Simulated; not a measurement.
# Si4Sr2Pd4, PBE: a self-consistent calculation at fixed positions

Program: an electronic-structure code (development build), plane waves with its own PAW datasets. The cell is strained, with displaced atoms. It was generated, and needn't be a real material.

## Input

Lengths are in Å, energies in eV and positions fractional. Keys for the starting density, mixing and convergence are left out.

```yaml
crystal:
  lattice:
    - [-2.227732, 6.319237, 4.93705]
    - [4.2709, -0.018749, -0.056]
    - [2.190235, 2.118777, -4.969603]
  atoms:
    - { symbol: Si, position: [0.172144, 0.370142, 0.416731] }
    - { symbol: Si, position: [0.69676, 0.417864, 0.901659] }
    - { symbol: Si, position: [0.310739, 0.571206, 0.068047] }
    - { symbol: Si, position: [0.824133, 0.71487, 0.522661] }
    - { symbol: Sr, position: [0.988886, 0.027414, 0.046104] }
    - { symbol: Sr, position: [0.546175, 0.005617, 0.538902] }
    - { symbol: Pd, position: [0.374688, 0.273368, 0.869233] }
    - { symbol: Pd, position: [0.878156, 0.271212, 0.396579] }
    - { symbol: Pd, position: [0.156219, 0.788859, 0.65038] }
    - { symbol: Pd, position: [0.605797, 0.818703, 0.13443] }
kpoints:
  mp_grid: { grid: [3, 5, 4], shift: [0.5, 0.5, 0.0] }
magnetization:
  spin_polarized: false
scf:
  occupations: { method: fermi_dirac }
  lower_state_search: "off"
hamiltonian:
  pseudopotentials: { kind: paw }
  xc: pbe
basis:
  ecutwfc: 420
```

## Result

- Free energy: -37528.0208 eV per cell, -3752.8021 eV per atom (its zero depends on the PAW datasets)
- Energy extrapolated to zero smearing: -37527.9401 eV per cell
- Valence electrons: 108
- k-points at the start of the run: 31
- Spin: not polarised

Electrons near each atom are the smooth valence density's integral over a sphere (radii in Å: Si 1.40, Sr 1.40, Pd 1.40). The spheres may overlap, only waves up to 11 Å⁻¹ are summed, and the values aren't ionic charges.

| Atom | Electrons |
|---|---|
| Si 1 | 3.69 |
| Si 2 | 3.46 |
| Si 3 | 3.84 |
| Si 4 | 3.93 |
| Sr 5 | 8.20 |
| Sr 6 | 8.21 |
| Pd 7 | 17.50 |
| Pd 8 | 17.71 |
| Pd 9 | 17.56 |
| Pd 10 | 17.57 |

Long-wave Fourier components of the smooth valence density, as its integral over the cell times exp(-iG·r), in electrons:

| h k l | d, Å | Re | Im |
|---|---|---|---|
| 1 0 0 | 7.736 | -2.57 | -0.67 |
| 0 0 1 | 5.207 | -0.99 | 2.11 |
| 1 0 -1 | 4.932 | -46.3 | -1.17 |
| 1 -1 -1 | 3.956 | 0.15 | 0.82 |
| 1 0 1 | 3.890 | 7.87 | -5.90 |
| 0 1 0 | 3.881 | 12.2 | -2.30 |
| 2 0 0 | 3.868 | 4.54 | -0.99 |
| 0 1 1 | 3.746 | 0.39 | -1.22 |
| 1 -1 0 | 3.740 | -4.08 | 7.02 |
| 2 0 -1 | 3.563 | 5.21 | 8.11 |
| 2 -1 -1 | 3.334 | 8.43 | 1.36 |
| 1 1 0 | 3.250 | 0.21 | 0.25 |
| 2 -1 0 | 3.014 | -31.3 | -8.92 |
| 1 1 1 | 2.988 | -30.9 | 11.3 |

This state isn't known to be the ground state.
